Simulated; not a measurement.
# Ta8Al2C6, r2SCAN: a self-consistent calculation at fixed positions

Program: an electronic-structure code (development build), plane waves with its own PAW datasets. The cell is disordered. It was generated, and needn't be a real material.

## Input

Lengths are in Å, energies in eV and positions fractional. Keys for the starting density, mixing and convergence are left out.

```yaml
crystal:
  lattice:
    - [6.221165, -0.122528, 0.281748]
    - [-1.163078, 5.100081, -0.484797]
    - [0.417182, -0.015597, 6.703055]
  atoms:
    - { symbol: Ta, position: [0.615063, 0.254655, 0.408959] }
    - { symbol: Ta, position: [0.442955, 0.521761, 0.155077] }
    - { symbol: Ta, position: [0.02194, 0.131442, 0.292438] }
    - { symbol: Ta, position: [0.800494, 0.757003, 0.881894] }
    - { symbol: Ta, position: [0.229736, 0.847617, 0.996596] }
    - { symbol: Ta, position: [0.202768, 0.296966, 0.829534] }
    - { symbol: Ta, position: [0.774623, 0.266427, 0.007548] }
    - { symbol: Ta, position: [0.007048, 0.63523, 0.351896] }
    - { symbol: Al, position: [0.899909, 0.38813, 0.656451] }
    - { symbol: Al, position: [0.24047, 0.686162, 0.636242] }
    - { symbol: C, position: [0.569454, 0.402271, 0.745769] }
    - { symbol: C, position: [0.231497, 0.027171, 0.552869] }
    - { symbol: C, position: [0.879079, 0.931356, 0.586735] }
    - { symbol: C, position: [0.319216, 0.950911, 0.312558] }
    - { symbol: C, position: [0.673401, 0.651671, 0.578511] }
    - { symbol: C, position: [0.56248, 0.917548, 0.606418] }
kpoints:
  mp_grid: { grid: [3, 4, 3], shift: [0.0, 0.0, 0.5] }
magnetization:
  spin_polarized: false
scf:
  occupations: { method: fermi_dirac, width: 0.0861 }
  lower_state_search: "off"
hamiltonian:
  pseudopotentials: { kind: paw }
  xc: r2scan
basis:
  ecutwfc: 500
```

## Result

- Free energy: -82126.7854 eV per cell, -5132.9241 eV per atom (its zero depends on the PAW datasets)
- Energy extrapolated to zero smearing: -82126.6755 eV per cell
- Valence electrons: 134
- k-points at the start of the run: 19
- Spin: not polarised

Electrons near each atom are the smooth valence density's integral over a sphere (radii in Å: Ta 1.40, Al 1.40, C 1.06). The spheres may overlap, only waves up to 11 Å⁻¹ are summed, and the values aren't ionic charges.

| Atom | Electrons |
|---|---|
| Ta 1 | 11.65 |
| Ta 2 | 11.27 |
| Ta 3 | 11.55 |
| Ta 4 | 11.62 |
| Ta 5 | 11.49 |
| Ta 6 | 11.58 |
| Ta 7 | 11.48 |
| Ta 8 | 11.76 |
| Al 9 | 3.35 |
| Al 10 | 3.17 |
| C 11 | 3.87 |
| C 12 | 3.86 |
| C 13 | 3.85 |
| C 14 | 3.94 |
| C 15 | 4.07 |
| C 16 | 3.72 |

Long-wave Fourier components of the smooth valence density, as the integral over the cell of the density times exp(-iG·r), in electrons:

| h k l | d, Å | Re | Im |
|---|---|---|---|
| 0 0 1 | 6.653 | 6.76 | -7.27 |
| 1 0 0 | 6.019 | 8.23 | 2.08 |
| 0 1 0 | 5.076 | -2.28 | -5.24 |
| 1 0 1 | 4.662 | -3.92 | -7.96 |
| 1 -1 0 | 4.428 | 4.82 | -11.0 |
| 1 0 -1 | 4.288 | 4.13 | -2.07 |
| 0 1 -1 | 4.212 | -1.19 | 1.10 |
| 1 -1 1 | 3.941 | 0.29 | 16.9 |
| 0 1 1 | 3.880 | -9.11 | 3.54 |
| 1 1 0 | 3.495 | 11.6 | -1.29 |
| 1 -1 -1 | 3.475 | 5.56 | -4.13 |
| 0 0 2 | 3.327 | 3.52 | 15.6 |
| 1 1 -1 | 3.107 | 8.40 | 12.9 |
| 1 1 1 | 3.082 | 7.61 | -22.1 |

This state isn't known to be the ground state.
